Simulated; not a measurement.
# La3Mg3Tl3, a composed functional: a self-consistent calculation at fixed positions

Program: an electronic-structure code (development build), plane waves with its own PAW datasets. The cell is a known structure type with other elements put in, then strained and with its atoms displaced. It was generated, and needn't be a real material.

## Input

Lengths are in Å, energies in eV and positions fractional. Keys for the starting density, mixing and convergence are left out.

```yaml
crystal:
  lattice:
    - [8.272916, 0.013978, 0.022975]
    - [-4.124353, 7.130099, 0.004544]
    - [0.012536, 0.010101, 4.49428]
  atoms:
    - { symbol: La, position: [0.585833, 0.002793, 0.001416] }
    - { symbol: La, position: [0.410899, 0.414756, 0.984154] }
    - { symbol: La, position: [0.000838, 0.58545, 0.005049] }
    - { symbol: Mg, position: [0.231466, 0.994436, 0.491719] }
    - { symbol: Mg, position: [0.756992, 0.752433, 0.492786] }
    - { symbol: Mg, position: [0.999656, 0.23974, 0.49294] }
    - { symbol: Tl, position: [0.326083, 0.656914, 0.499508] }
    - { symbol: Tl, position: [0.659972, 0.333799, 0.507201] }
    - { symbol: Tl, position: [0.999735, 0.998388, 0.991069] }
kpoints:
  mp_grid: { grid: [3, 3, 4], shift: [0.5, 0.5, 0.0] }
magnetization:
  spin_polarized: false
scf:
  occupations: { method: fermi_dirac }
  lower_state_search: "off"
hamiltonian:
  pseudopotentials: { kind: paw }
  xc: { exchange: pbe, correlation: pbe }
basis:
  ecutwfc: 420
```

## Result

- Free energy: -58857.2635 eV per cell, -6539.6959 eV per atom (its zero depends on the PAW datasets)
- Energy extrapolated to zero smearing: -58857.1610 eV per cell
- Valence electrons: 102
- k-points at the start of the run: 19
- Spin: not polarised

Electrons near each atom are the smooth valence density's integral over a sphere (radii in Å: La 1.40, Mg 1.40, Tl 1.40). The spheres may overlap, only waves up to 11 Å⁻¹ are summed, and the values aren't ionic charges.

| Atom | Electrons |
|---|---|
| La 1 | 8.15 |
| La 2 | 8.17 |
| La 3 | 8.17 |
| Mg 4 | 8.86 |
| Mg 5 | 8.85 |
| Mg 6 | 8.86 |
| Tl 7 | 11.44 |
| Tl 8 | 11.43 |
| Tl 9 | 11.44 |

Long-wave Fourier components of the smooth valence density, as its integral over the cell times exp(-iG·r), in electrons:

| h k l | d, Å | Re | Im |
|---|---|---|---|
| 1 0 0 | 7.168 | 4.37 | -0.62 |
| 1 -1 0 | 7.147 | 4.58 | -0.37 |
| 0 1 0 | 7.137 | 2.82 | -0.04 |
| 0 0 1 | 4.494 | -14.5 | 0.17 |
| 2 -1 0 | 4.136 | 13.3 | 3.66 |
| 1 1 0 | 4.130 | 13.6 | -2.19 |
| 1 -2 0 | 4.119 | 12.1 | -4.18 |
| 1 0 1 | 3.820 | 4.18 | -0.51 |
| 0 1 1 | 3.811 | 6.06 | -0.53 |
| 1 -1 1 | 3.809 | 4.01 | 1.01 |
| 1 -1 -1 | 3.800 | 3.54 | -0.33 |
| 1 0 -1 | 3.796 | 4.31 | 0.95 |
| 0 1 -1 | 3.795 | 4.53 | 0.49 |
| 2 0 0 | 3.584 | 2.34 | -1.71 |

This state isn't known to be the ground state.
